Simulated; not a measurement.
# K2Ho2S4, r2SCAN +U: a self-consistent calculation at fixed positions

Program: an electronic-structure code (development build), plane waves with its own PAW datasets. The cell matches entry 2020013 of the Crystallography Open Database, at 0.985 times its volume per atom.

## Input

Lengths are in Å, energies in eV and positions fractional. Keys for the starting density, mixing and convergence are left out.

```yaml
crystal:
  lattice:
    - [1.99494336, -1.15178153, 14.51290694]
    - [-1.99494336, 1.15178153, 7.25645347]
    - [1.99494336, 3.45534458, 0.0]
  atoms:
    - { symbol: K, position: [0.0, 0.0, 0.0] }
    - { symbol: K, position: [0.5, 0.0, 0.5] }
    - { symbol: Ho, position: [0.0, 0.5, 0.5], spin: 4.0 }
    - { symbol: Ho, position: [0.5, 0.5, 0.0], spin: -4.0 }
    - { symbol: S, position: [0.2343, 0.2343, 0.0] }
    - { symbol: S, position: [0.7343, 0.2343, 0.5] }
    - { symbol: S, position: [0.2657, 0.7657, 0.5] }
    - { symbol: S, position: [0.7657, 0.7657, 0.0] }
kpoints:
  mp_grid: { grid: [3, 5, 5], shift: [0.5, 0.0, 0.0] }
magnetization:
  spin_polarized: true
scf:
  occupations: { method: fermi_dirac }
hamiltonian:
  pseudopotentials: { kind: paw }
  xc: r2scan
  hubbard:
    projectors: all-electron-ortho-atomic
    sites: [{ species: Ho, l: f, u: 3.42, j: 0.96 }]
basis:
  ecutwfc: 500
```

## Result

- Free energy: -29391.9168 eV per cell, -3673.9896 eV per atom (its zero depends on the PAW datasets)
- Energy extrapolated to zero smearing: -29391.9168 eV per cell
- Valence electrons: 84
- k-points at the start of the run: 38 (the crystal's symmetry wasn't imposed)
- Spin: collinear
- Total spin moment of the cell: about 0.0 μB

Electrons near each atom are the smooth valence density's integral over a sphere (radii in Å: K 1.40, Ho 1.40, S 1.32). The spheres may overlap, only waves up to 11 Å⁻¹ are summed, and the values aren't ionic charges. The spin moments are the program's own, from other spheres that don't overlap.

| Atom | Electrons | Spin moment, μB |
|---|---|---|
| K 1 | 7.87 | 0.00 |
| K 2 | 7.87 | 0.00 |
| Ho 3 | 18.71 | 4.00 |
| Ho 4 | 18.71 | -4.00 |
| S 5 | 5.44 | -0.01 |
| S 6 | 5.44 | 0.01 |
| S 7 | 5.44 | 0.01 |
| S 8 | 5.44 | -0.01 |

Long-wave Fourier components of the smooth valence density, as its integral over the cell times exp(-iG·r), in electrons:

| h k l | d, Å | Re | Im |
|---|---|---|---|
| 2 1 0 | 7.256 | -28.4 | 0.00 |
| 4 2 0 | 3.628 | 29.8 | 0.00 |
| 1 0 -1 | 3.413 | -16.4 | 0.00 |
| 0 1 0 | 3.413 | -16.4 | 0.00 |
| 1 0 1 | 3.413 | -16.4 | 0.00 |
| 1 1 1 | 3.293 | 27.0 | 0.00 |
| 2 0 0 | 3.293 | 27.0 | 0.00 |
| 1 1 -1 | 3.293 | 27.0 | 0.00 |
| 3 1 -1 | 2.917 | 45.6 | 0.00 |
| 2 2 0 | 2.917 | 45.6 | 0.00 |
| 3 1 1 | 2.917 | 45.6 | 0.00 |
| 3 2 1 | 2.707 | -11.5 | 0.00 |
| 4 1 0 | 2.707 | -11.5 | 0.00 |
| 3 2 -1 | 2.707 | -11.5 | 0.00 |

This state isn't known to be the ground state. An open f shell has many self-consistent states, and a run often ends in a higher one.
